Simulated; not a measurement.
# Se2PtRb2, PBE: a self-consistent calculation at fixed positions

Program: an electronic-structure code (development build), plane waves with its own PAW datasets. The cell is a known structure type with other elements put in, then strained and with its atoms displaced. It was generated, and needn't be a real material.

## Input

Lengths are in Å, energies in eV and positions fractional. Keys for the starting density, mixing and convergence are left out.

```yaml
crystal:
  lattice:
    - [-0.012661, -0.044131, 3.70474]
    - [5.057718, -3.786292, 1.879639]
    - [5.120592, 3.853904, -1.91397]
  atoms:
    - { symbol: Se, position: [0.702398, 0.795956, 0.201921] }
    - { symbol: Se, position: [0.300818, 0.198727, 0.795053] }
    - { symbol: Pt, position: [0.9974, 0.999767, 0.00124] }
    - { symbol: Rb, position: [0.502998, 0.691045, 0.685877] }
    - { symbol: Rb, position: [0.497627, 0.318754, 0.311056] }
kpoints:
  mp_grid: { grid: [6, 3, 3], shift: [0.5, 0.0, 0.0] }
magnetization:
  spin_polarized: false
scf:
  occupations: { method: cold, width: 0.2509 }
  lower_state_search: "off"
hamiltonian:
  pseudopotentials: { kind: paw }
  xc: pbe
basis:
  ecutwfc: 420
```

## Result

- Free energy: -30000.0412 eV per cell, -6000.0082 eV per atom (its zero depends on the PAW datasets)
- Energy extrapolated to zero smearing: -30000.0412 eV per cell
- Valence electrons: 68
- k-points at the start of the run: 27
- Spin: not polarised

Electrons near each atom are the smooth valence density's integral over a sphere (radii in Å: Se 1.40, Pt 1.40, Rb 1.40). The spheres may overlap, only waves up to 11 Å⁻¹ are summed, and the values aren't ionic charges.

| Atom | Electrons |
|---|---|
| Se 1 | 15.28 |
| Se 2 | 15.28 |
| Pt 3 | 17.24 |
| Rb 4 | 7.46 |
| Rb 5 | 7.46 |

Long-wave Fourier components of the smooth valence density, as the integral over the cell of the density times exp(-iG·r), in electrons:

| h k l | d, Å | Re | Im |
|---|---|---|---|
| 0 0 1 | 6.125 | 18.7 | -0.10 |
| 0 1 0 | 6.048 | 18.9 | 0.34 |
| 0 1 1 | 5.089 | 33.4 | 0.82 |
| 0 1 -1 | 3.797 | 3.00 | -0.46 |
| 1 0 -1 | 3.488 | -7.70 | 0.73 |
| 1 1 0 | 3.473 | -7.94 | -0.06 |
| 1 1 -1 | 3.360 | -4.09 | 0.73 |
| 1 0 0 | 3.299 | -4.43 | 0.28 |
| 0 1 2 | 3.113 | 25.2 | -0.03 |
| 0 2 1 | 3.082 | 25.8 | -0.17 |
| 0 0 2 | 3.062 | -13.4 | -0.64 |
| 0 2 0 | 3.024 | -12.9 | -0.21 |
| 1 0 -2 | 2.819 | 9.96 | 0.38 |
| 1 2 0 | 2.789 | 9.38 | -0.29 |

This state isn't known to be the ground state.
